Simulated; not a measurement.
# SrFeO2, HSE06: a self-consistent calculation at fixed positions

Program: an electronic-structure code (development build), plane waves with its own PAW datasets. The cell matches entry 4124111 of the Crystallography Open Database, at 0.977 times its volume per atom.

## Input

Lengths are in Å, energies in eV and positions fractional. Keys for the starting density, mixing and convergence are left out.

```yaml
crystal:
  lattice:
    - [3.960074, 0.0, 0.0]
    - [0.0, 3.960074, 0.0]
    - [0.0, 0.0, 3.447824]
  atoms:
    - { symbol: Sr, position: [0.5, 0.5, 0.5], spin: 0.0 }
    - { symbol: Fe, position: [0.0, 0.0, 0.0], spin: 4.0 }
    - { symbol: O, position: [0.5, 0.0, 0.0], spin: 0.0 }
    - { symbol: O, position: [0.0, 0.5, 0.0], spin: 0.0 }
kpoints:
  mp_grid: { grid: [5, 5, 5], shift: [0, 0, 0] }
magnetization:
  spin_polarized: true
scf:
  occupations: { method: fermi_dirac }
hamiltonian:
  pseudopotentials: { kind: paw }
  xc: hse06
basis:
  ecutwfc: 420
```

## Result

- Free energy: -9163.9059 eV per cell, -2290.9765 eV per atom (its zero depends on the PAW datasets)
- Energy extrapolated to zero smearing: -9163.9057 eV per cell
- Valence electrons: 38
- k-points at the start of the run: 18
- Spin: collinear
- Total spin moment of the cell: about 4.0 μB

Electrons near each atom are the smooth valence density's integral over a sphere (radii in Å: Sr 1.40, Fe 1.40, O 0.95). The spheres may overlap, only waves up to 11 Å⁻¹ are summed, and the values aren't ionic charges. The spin moments are the program's own, from other spheres that don't overlap.

| Atom | Electrons | Spin moment, μB |
|---|---|---|
| Sr 1 | 8.12 | -0.01 |
| Fe 2 | 15.78 | 3.44 |
| O 3 | 5.75 | 0.16 |
| O 4 | 5.75 | 0.16 |

Long-wave Fourier components of the smooth valence density, as its integral over the cell times exp(-iG·r), in electrons:

| h k l | d, Å | Re | Im |
|---|---|---|---|
| 0 1 0 | 3.960 | 6.63 | 0.00 |
| 1 0 0 | 3.960 | 6.63 | 0.00 |
| 0 0 1 | 3.448 | 16.5 | 0.00 |
| 1 1 0 | 2.800 | 6.43 | 0.00 |
| 1 -1 0 | 2.800 | 6.43 | 0.00 |
| 0 1 1 | 2.600 | 14.2 | 0.00 |
| 0 1 -1 | 2.600 | 14.2 | 0.00 |
| 1 0 1 | 2.600 | 14.2 | 0.00 |
| 1 0 -1 | 2.600 | 14.2 | 0.00 |
| 1 1 1 | 2.174 | -0.54 | 0.00 |
| 1 1 -1 | 2.174 | -0.54 | 0.00 |
| 1 -1 1 | 2.174 | -0.54 | 0.00 |
| 1 -1 -1 | 2.174 | -0.54 | 0.00 |
| 0 2 0 | 1.980 | 16.7 | 0.00 |

This state isn't known to be the ground state. A hybrid can settle in a wrong state on a partly filled d or f shell, so these values are doubtful.
